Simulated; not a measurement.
# Sc4Pt6Si4, a composed functional: a self-consistent calculation at fixed positions

Program: an electronic-structure code (development build), plane waves with its own PAW datasets. The cell is strained, with displaced atoms. It was generated, and needn't be a real material.

## Input

Lengths are in Å, energies in eV and positions fractional. Keys for the starting density, mixing and convergence are left out.

```yaml
crystal:
  lattice:
    - [6.180881, -0.075206, -0.000701]
    - [-0.102824, 8.920313, 0.04515]
    - [-0.000445, 0.020974, 3.935192]
  atoms:
    - { symbol: Sc, position: [0.391532, 0.180901, 0.004827] }
    - { symbol: Sc, position: [0.610471, 0.843715, 0.994256] }
    - { symbol: Sc, position: [0.881014, 0.326192, 5.6e-05] }
    - { symbol: Sc, position: [0.120681, 0.672452, 0.007073] }
    - { symbol: Pt, position: [0.184709, 0.407327, 0.497657] }
    - { symbol: Pt, position: [0.809998, 0.573721, 0.49542] }
    - { symbol: Pt, position: [0.678283, 0.09046, 0.511968] }
    - { symbol: Pt, position: [0.303589, 0.914845, 0.507249] }
    - { symbol: Pt, position: [0.009249, 0.006712, 0.004683] }
    - { symbol: Pt, position: [0.504379, 0.487408, 0.996877] }
    - { symbol: Si, position: [0.072987, 0.146724, 0.499298] }
    - { symbol: Si, position: [0.919714, 0.844808, 0.471666] }
    - { symbol: Si, position: [0.576083, 0.342342, 0.502973] }
    - { symbol: Si, position: [0.42301, 0.646563, 0.501764] }
kpoints:
  mp_grid: { grid: [3, 2, 5], shift: [0.0, 0.0, 0.0] }
magnetization:
  spin_polarized: false
scf:
  occupations: { method: fermi_dirac, width: 0.014 }
  lower_state_search: "off"
hamiltonian:
  pseudopotentials: { kind: paw }
  xc: { exchange: { rpbe: 0.38, pbe: 0.62 }, correlation: lyp }
basis:
  ecutwfc: 420
```

## Result

- Free energy: -86201.4497 eV per cell, -6157.2464 eV per atom (its zero depends on the PAW datasets)
- Energy extrapolated to zero smearing: -86201.4478 eV per cell
- Valence electrons: 168
- k-points at the start of the run: 16
- Spin: not polarised

Electrons near each atom are the smooth valence density's integral over a sphere (radii in Å: Sc 1.40, Pt 1.40, Si 1.40). The spheres may overlap, only waves up to 11 Å⁻¹ are summed, and the values aren't ionic charges.

| Atom | Electrons |
|---|---|
| Sc 1 | 9.80 |
| Sc 2 | 9.68 |
| Sc 3 | 9.75 |
| Sc 4 | 9.67 |
| Pt 5 | 17.25 |
| Pt 6 | 17.22 |
| Pt 7 | 17.28 |
| Pt 8 | 17.25 |
| Pt 9 | 17.44 |
| Pt 10 | 17.41 |
| Si 11 | 4.16 |
| Si 12 | 3.92 |
| Si 13 | 4.23 |
| Si 14 | 3.88 |

Long-wave Fourier components of the smooth valence density, as its integral over the cell times exp(-iG·r), in electrons:

| h k l | d, Å | Re | Im |
|---|---|---|---|
| 0 1 0 | 8.918 | 0.09 | -5.13 |
| 1 0 0 | 6.180 | -0.81 | -0.86 |
| 1 -1 0 | 5.137 | 1.19 | -3.48 |
| 1 1 0 | 5.024 | 4.39 | -0.77 |
| 0 2 0 | 4.459 | 34.0 | 3.39 |
| 0 0 1 | 3.935 | -3.32 | 0.29 |
| 1 -2 0 | 3.657 | -21.4 | 3.85 |
| 0 1 1 | 3.614 | 1.15 | 0.69 |
| 0 1 -1 | 3.586 | 0.33 | -1.62 |
| 1 2 0 | 3.576 | 21.9 | 0.41 |
| 1 0 -1 | 3.319 | -0.08 | 1.89 |
| 1 0 1 | 3.319 | -1.18 | -1.89 |
| 1 -1 -1 | 3.133 | 26.3 | 1.62 |
| 1 -1 1 | 3.115 | 24.4 | -0.87 |

This state isn't known to be the ground state.
